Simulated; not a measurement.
# F6TiK2, RPBE: a self-consistent calculation at fixed positions

Program: an electronic-structure code (development build), plane waves with its own PAW datasets. The cell is strained, with displaced atoms. It was generated, and needn't be a real material.

## Input

Lengths are in Å, energies in eV and positions fractional. Keys for the starting density, mixing and convergence are left out.

```yaml
crystal:
  lattice:
    - [5.996478, -0.201517, 0.03625]
    - [-3.172758, 5.117303, -0.02438]
    - [0.029533, -0.005884, 4.557826]
  atoms:
    - { symbol: F, position: [0.171531, 0.870084, 0.205583] }
    - { symbol: F, position: [0.168165, 0.331446, 0.26039] }
    - { symbol: F, position: [0.69703, 0.871255, 0.253567] }
    - { symbol: F, position: [0.868315, 0.168149, 0.749279] }
    - { symbol: F, position: [0.305244, 0.125639, 0.681564] }
    - { symbol: F, position: [0.856134, 0.700345, 0.786378] }
    - { symbol: Ti, position: [0.998156, 0.047379, 0.990154] }
    - { symbol: K, position: [0.339415, 0.686063, 0.64905] }
    - { symbol: K, position: [0.669147, 0.343831, 0.307531] }
kpoints:
  mp_grid: { grid: [4, 4, 4], shift: [0.0, 0.0, 0.0] }
magnetization:
  spin_polarized: false
scf:
  occupations: { method: fermi_dirac }
  lower_state_search: "off"
hamiltonian:
  pseudopotentials: { kind: paw }
  xc: rpbe
basis:
  ecutwfc: 420
```

## Result

- Free energy: -10461.7513 eV per cell, -1162.4168 eV per atom (its zero depends on the PAW datasets)
- Energy extrapolated to zero smearing: -10461.7513 eV per cell
- Valence electrons: 72
- k-points at the start of the run: 36
- Spin: not polarised

Electrons near each atom are the smooth valence density's integral over a sphere (radii in Å: F 0.96, Ti 1.40, K 1.40). The spheres may overlap, only waves up to 11 Å⁻¹ are summed, and the values aren't ionic charges.

| Atom | Electrons |
|---|---|
| F 1 | 6.69 |
| F 2 | 6.72 |
| F 3 | 6.71 |
| F 4 | 6.77 |
| F 5 | 6.68 |
| F 6 | 6.70 |
| Ti 7 | 11.94 |
| K 8 | 7.85 |
| K 9 | 7.84 |

Long-wave Fourier components of the smooth valence density, as its integral over the cell times exp(-iG·r), in electrons:

| h k l | d, Å | Re | Im |
|---|---|---|---|
| 1 -1 0 | 5.300 | 10.6 | 2.24 |
| 0 1 0 | 5.008 | 14.0 | -2.29 |
| 1 0 0 | 4.990 | 12.6 | -1.29 |
| 0 0 1 | 4.558 | 2.61 | -0.83 |
| 1 -1 1 | 3.476 | 9.42 | 0.58 |
| 1 -1 -1 | 3.435 | 8.74 | 0.40 |
| 1 0 1 | 3.381 | 12.8 | 5.88 |
| 0 1 -1 | 3.374 | 10.4 | -0.59 |
| 0 1 1 | 3.368 | 7.07 | 2.20 |
| 1 0 -1 | 3.350 | 12.4 | 0.69 |
| 1 -2 0 | 3.004 | 5.10 | 2.82 |
| 2 -1 0 | 2.993 | 6.44 | 3.72 |
| 1 1 0 | 2.834 | 6.36 | -3.86 |
| 2 -2 0 | 2.650 | -17.7 | 3.28 |

This state isn't known to be the ground state.
